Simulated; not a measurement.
# Zr2Al4, r2SCAN: a self-consistent calculation at fixed positions

Program: an electronic-structure code (development build), plane waves with its own PAW datasets. The cell is a known structure type with other elements put in, at an estimated volume, with no exact symmetry. It was generated, and needn't be a real material.

## Input

Lengths are in Å, energies in eV and positions fractional. Keys for the starting density, mixing and convergence are left out.

```yaml
crystal:
  lattice:
    - [0.0867962, 3.68500737, 3.51433752]
    - [3.73430912, 0.10349562, 3.49763911]
    - [3.77743162, 3.71143045, 0.06037312]
  atoms:
    - { symbol: Zr, position: [0.001421, 0.949112, 0.02231] }
    - { symbol: Zr, position: [0.236578, 0.297686, 0.179283] }
    - { symbol: Al, position: [0.643132, 0.634832, 0.588715] }
    - { symbol: Al, position: [0.145722, 0.616974, 0.623117] }
    - { symbol: Al, position: [0.676665, 0.577939, 0.125473] }
    - { symbol: Al, position: [0.623519, 0.137587, 0.624207] }
kpoints:
  mp_grid: { grid: [4, 5, 4], shift: [0.5, 0.5, 0.5] }
magnetization:
  spin_polarized: false
scf:
  occupations: { method: fermi_dirac }
  lower_state_search: "off"
hamiltonian:
  pseudopotentials: { kind: paw }
  xc: r2scan
basis:
  ecutwfc: 500
```

## Result

- Free energy: -10552.8477 eV per cell, -1758.8080 eV per atom (its zero depends on the PAW datasets)
- Energy extrapolated to zero smearing: -10552.8115 eV per cell
- Valence electrons: 36
- k-points at the start of the run: 40
- Spin: not polarised

Electrons near each atom are the smooth valence density's integral over a sphere (radii in Å: Zr 1.40, Al 1.40). The spheres may overlap, only waves up to 11 Å⁻¹ are summed, and the values aren't ionic charges.

| Atom | Electrons |
|---|---|
| Zr 1 | 10.28 |
| Zr 2 | 10.36 |
| Al 3 | 2.65 |
| Al 4 | 2.66 |
| Al 5 | 2.73 |
| Al 6 | 2.63 |

Long-wave Fourier components of the smooth valence density, as its integral over the cell times exp(-iG·r), in electrons:

| h k l | d, Å | Re | Im |
|---|---|---|---|
| 1 1 1 | 4.260 | 4.02 | 7.75 |
| 0 0 1 | 4.164 | 9.49 | -6.88 |
| 1 0 0 | 4.131 | 7.25 | -6.01 |
| 0 1 0 | 4.104 | 3.04 | -3.68 |
| 0 1 1 | 3.711 | -0.03 | 0.20 |
| 1 0 1 | 3.644 | 1.59 | -4.91 |
| 1 1 0 | 3.475 | -0.25 | 3.67 |
| 1 1 2 | 2.647 | 8.97 | 3.21 |
| 1 -1 0 | 2.555 | 8.83 | 0.12 |
| 1 2 1 | 2.551 | 8.91 | 2.00 |
| 2 1 1 | 2.542 | 9.16 | 2.20 |
| 1 0 -1 | 2.522 | 9.01 | -1.02 |
| 0 1 -1 | 2.489 | 7.42 | -1.12 |
| 1 2 2 | 2.254 | 5.08 | -2.32 |

This state isn't known to be the ground state.
